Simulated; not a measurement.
# S8Mg2Sc4, a composed functional: a self-consistent calculation at fixed positions

Program: an electronic-structure code (development build), plane waves with its own PAW datasets. The cell is disordered. It was generated, and needn't be a real material.

## Input

Lengths are in Å, energies in eV and positions fractional. Keys for the starting density, mixing and convergence are left out.

```yaml
crystal:
  lattice:
    - [6.650987, 1.01433, 1.012694]
    - [0.176409, 7.191784, -0.327424]
    - [-1.106268, -0.107192, 6.46872]
  atoms:
    - { symbol: S, position: [0.997279, 0.642267, 0.783427] }
    - { symbol: S, position: [0.203576, 0.982278, 0.616549] }
    - { symbol: S, position: [0.782946, 0.435531, 0.992987] }
    - { symbol: S, position: [0.652932, 0.331135, 0.663228] }
    - { symbol: S, position: [0.632701, 0.026449, 0.480238] }
    - { symbol: S, position: [0.020513, 0.296975, 0.722202] }
    - { symbol: S, position: [0.173766, 0.208297, 0.183914] }
    - { symbol: S, position: [0.593281, 0.272728, 0.225293] }
    - { symbol: Mg, position: [0.334072, 0.429997, 0.936723] }
    - { symbol: Mg, position: [0.379083, 0.849966, 0.241519] }
    - { symbol: Sc, position: [0.885627, 0.966859, 0.061677] }
    - { symbol: Sc, position: [0.288245, 0.502769, 0.468559] }
    - { symbol: Sc, position: [0.547795, 0.756279, 0.798533] }
    - { symbol: Sc, position: [0.808523, 0.638132, 0.377703] }
kpoints:
  mp_grid: { grid: [3, 3, 3], shift: [0.0, 0.0, 0.0] }
magnetization:
  spin_polarized: false
scf:
  occupations: { method: fermi_dirac, width: 0.0634 }
  lower_state_search: "off"
hamiltonian:
  pseudopotentials: { kind: paw }
  xc: { exchange: r2scan, correlation: pbesol }
basis:
  ecutwfc: 500
```

## Result

- Free energy: -19704.1842 eV per cell, -1407.4417 eV per atom (its zero depends on the PAW datasets)
- Energy extrapolated to zero smearing: -19704.1325 eV per cell
- Valence electrons: 112
- k-points at the start of the run: 14
- Spin: not polarised

Electrons near each atom are the smooth valence density's integral over a sphere (radii in Å: S 1.32, Mg 1.40, Sc 1.40). The spheres may overlap, only waves up to 11 Å⁻¹ are summed, and the values aren't ionic charges.

| Atom | Electrons |
|---|---|
| S 1 | 5.31 |
| S 2 | 5.16 |
| S 3 | 5.27 |
| S 4 | 5.25 |
| S 5 | 5.24 |
| S 6 | 5.25 |
| S 7 | 5.25 |
| S 8 | 5.26 |
| Mg 9 | 8.77 |
| Mg 10 | 8.81 |
| Sc 11 | 9.13 |
| Sc 12 | 9.24 |
| Sc 13 | 9.27 |
| Sc 14 | 9.22 |

Long-wave Fourier components of the smooth valence density, as its integral over the cell times exp(-iG·r), in electrons:

| h k l | d, Å | Re | Im |
|---|---|---|---|
| 0 1 0 | 7.087 | -9.93 | 4.64 |
| 1 0 0 | 6.709 | -7.48 | 0.20 |
| 0 0 1 | 6.549 | 0.84 | -1.00 |
| 1 1 0 | 5.332 | -2.34 | -0.60 |
| 0 1 -1 | 4.968 | 1.90 | 5.28 |
| 1 0 -1 | 4.710 | 3.53 | 0.41 |
| 0 1 1 | 4.666 | 3.24 | -13.0 |
| 1 0 1 | 4.664 | 3.33 | 4.37 |
| 1 -1 0 | 4.514 | 6.13 | 8.06 |
| 1 1 -1 | 4.251 | 4.43 | 0.42 |
| 1 1 1 | 4.028 | 7.39 | 1.46 |
| 1 -1 1 | 3.776 | 3.47 | 6.56 |
| 1 -1 -1 | 3.660 | 15.6 | 3.09 |
| 0 2 0 | 3.544 | 4.84 | 11.8 |

This state isn't known to be the ground state.
